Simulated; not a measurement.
# SbNiGd, PBE: a self-consistent calculation at fixed positions

Program: an electronic-structure code (development build), plane waves with its own PAW datasets. The cell is a known structure type with other elements put in, at an estimated volume. It was generated, and needn't be a real material.

## Input

Lengths are in Å, energies in eV and positions fractional. Keys for the starting density, mixing and convergence are left out.

```yaml
crystal:
  lattice:
    - [0.0, 3.229895, 3.229895]
    - [3.229895, 0.0, 3.229895]
    - [3.229895, 3.229895, 0.0]
  atoms:
    - { symbol: Sb, position: [0.0, 0.0, 0.0] }
    - { symbol: Ni, position: [0.25, 0.25, 0.25] }
    - { symbol: Gd, position: [0.5, 0.5, 0.5] }
kpoints:
  mp_grid: { grid: [5, 5, 5], shift: [0.0, 0.0, 0.0] }
magnetization:
  spin_polarized: false
scf:
  occupations: { method: fermi_dirac }
  lower_state_search: "off"
hamiltonian:
  pseudopotentials: { kind: paw }
  xc: pbe
basis:
  ecutwfc: 420
```

## Result

- Free energy: -21651.7863 eV per cell, -7217.2621 eV per atom (its zero depends on the PAW datasets)
- Energy extrapolated to zero smearing: -21651.3624 eV per cell
- Valence electrons: 51
- k-points at the start of the run: 10
- Spin: not polarised

Electrons near each atom are the smooth valence density's integral over a sphere (radii in Å: Sb 1.40, Ni 1.38, Gd 1.40). The spheres may overlap, only waves up to 11 Å⁻¹ are summed, and the values aren't ionic charges.

| Atom | Electrons |
|---|---|
| Sb 1 | 13.19 |
| Ni 2 | 17.59 |
| Gd 3 | 15.93 |

Long-wave Fourier components of the smooth valence density, as its integral over the cell times exp(-iG·r), in electrons:

| h k l | d, Å | Re | Im |
|---|---|---|---|
| 0 0 1 | 3.730 | -1.93 | -15.0 |
| 0 1 0 | 3.730 | -1.93 | -15.0 |
| 1 0 0 | 3.730 | -1.93 | -15.0 |
| 1 1 1 | 3.730 | -1.93 | 15.0 |
| 0 1 1 | 3.230 | 6.48 | 0.00 |
| 1 0 1 | 3.230 | 6.48 | 0.00 |
| 1 1 0 | 3.230 | 6.48 | 0.00 |
| 1 1 2 | 2.284 | 26.3 | 0.00 |
| 1 2 1 | 2.284 | 26.3 | 0.00 |
| 1 -1 0 | 2.284 | 26.3 | 0.00 |
| 2 1 1 | 2.284 | 26.3 | 0.00 |
| 0 1 -1 | 2.284 | 26.3 | 0.00 |
| 1 0 -1 | 2.284 | 26.3 | 0.00 |
| 2 2 1 | 1.948 | -0.70 | -10.2 |

This state isn't known to be the ground state.
